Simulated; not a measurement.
# K2Ru2I6, r2SCAN: a self-consistent calculation at fixed positions

Program: an electronic-structure code (development build), plane waves with its own PAW datasets. The cell is a known structure type with other elements put in, at an estimated volume. It was generated, and needn't be a real material.

## Input

Lengths are in Å, energies in eV and positions fractional. Keys for the starting density, mixing and convergence are left out.

```yaml
crystal:
  lattice:
    - [7.79899991, 0.0, 0.0]
    - [-3.89949995, 6.75413492, 0.0]
    - [0.0, 0.0, 6.53359745]
  atoms:
    - { symbol: K, position: [0.3333, 0.6667, 0.75] }
    - { symbol: K, position: [0.6666, 0.3333, 0.25] }
    - { symbol: Ru, position: [0.0, 0.0, 0.0] }
    - { symbol: Ru, position: [0.0, 0.0, 0.5] }
    - { symbol: I, position: [0.15948, 0.31895, 0.25] }
    - { symbol: I, position: [0.84053, 0.15948, 0.75] }
    - { symbol: I, position: [0.68105, 0.84053, 0.25] }
    - { symbol: I, position: [0.84052, 0.68105, 0.75] }
    - { symbol: I, position: [0.15947, 0.84052, 0.25] }
    - { symbol: I, position: [0.31895, 0.15947, 0.75] }
kpoints:
  mp_grid: { grid: [3, 3, 3], shift: [0.0, 0.0, 0.5] }
magnetization:
  spin_polarized: false
scf:
  occupations: { method: fermi_dirac, width: 0.1046 }
  lower_state_search: "off"
hamiltonian:
  pseudopotentials: { kind: paw }
  xc: r2scan
basis:
  ecutwfc: 500
```

## Result

- Free energy: -60040.6810 eV per cell, -6004.0681 eV per atom (its zero depends on the PAW datasets)
- Energy extrapolated to zero smearing: -60040.6547 eV per cell
- Valence electrons: 152
- k-points at the start of the run: 8
- Spin: not polarised

Electrons near each atom are the smooth valence density's integral over a sphere (radii in Å: K 1.40, Ru 1.40, I 1.40). The spheres may overlap, only waves up to 11 Å⁻¹ are summed, and the values aren't ionic charges.

| Atom | Electrons |
|---|---|
| K 1 | 7.77 |
| K 2 | 7.77 |
| Ru 3 | 15.12 |
| Ru 4 | 15.12 |
| I 5 | 15.16 |
| I 6 | 15.16 |
| I 7 | 15.16 |
| I 8 | 15.16 |
| I 9 | 15.16 |
| I 10 | 15.16 |

Long-wave Fourier components of the smooth valence density, as its integral over the cell times exp(-iG·r), in electrons:

| h k l | d, Å | Re | Im |
|---|---|---|---|
| 0 1 0 | 6.754 | 41.0 | 0.00 |
| 1 0 0 | 6.754 | 40.9 | 0.00 |
| 1 -1 0 | 6.754 | 40.9 | 0.00 |
| 0 1 1 | 4.696 | 9.34 | 0.00 |
| 0 1 -1 | 4.696 | -9.34 | 0.00 |
| 1 0 1 | 4.696 | -9.34 | 0.00 |
| 1 0 -1 | 4.696 | 9.34 | 0.00 |
| 1 -1 1 | 4.696 | 9.34 | 0.00 |
| 1 -1 -1 | 4.696 | -9.34 | 0.00 |
| 1 -2 0 | 3.900 | 11.3 | 0.00 |
| 1 1 0 | 3.900 | 11.3 | 0.00 |
| 2 -1 0 | 3.900 | 11.3 | 0.01 |
| 0 2 0 | 3.377 | -17.1 | 0.00 |
| 2 0 0 | 3.377 | -17.1 | 0.00 |

This state isn't known to be the ground state.
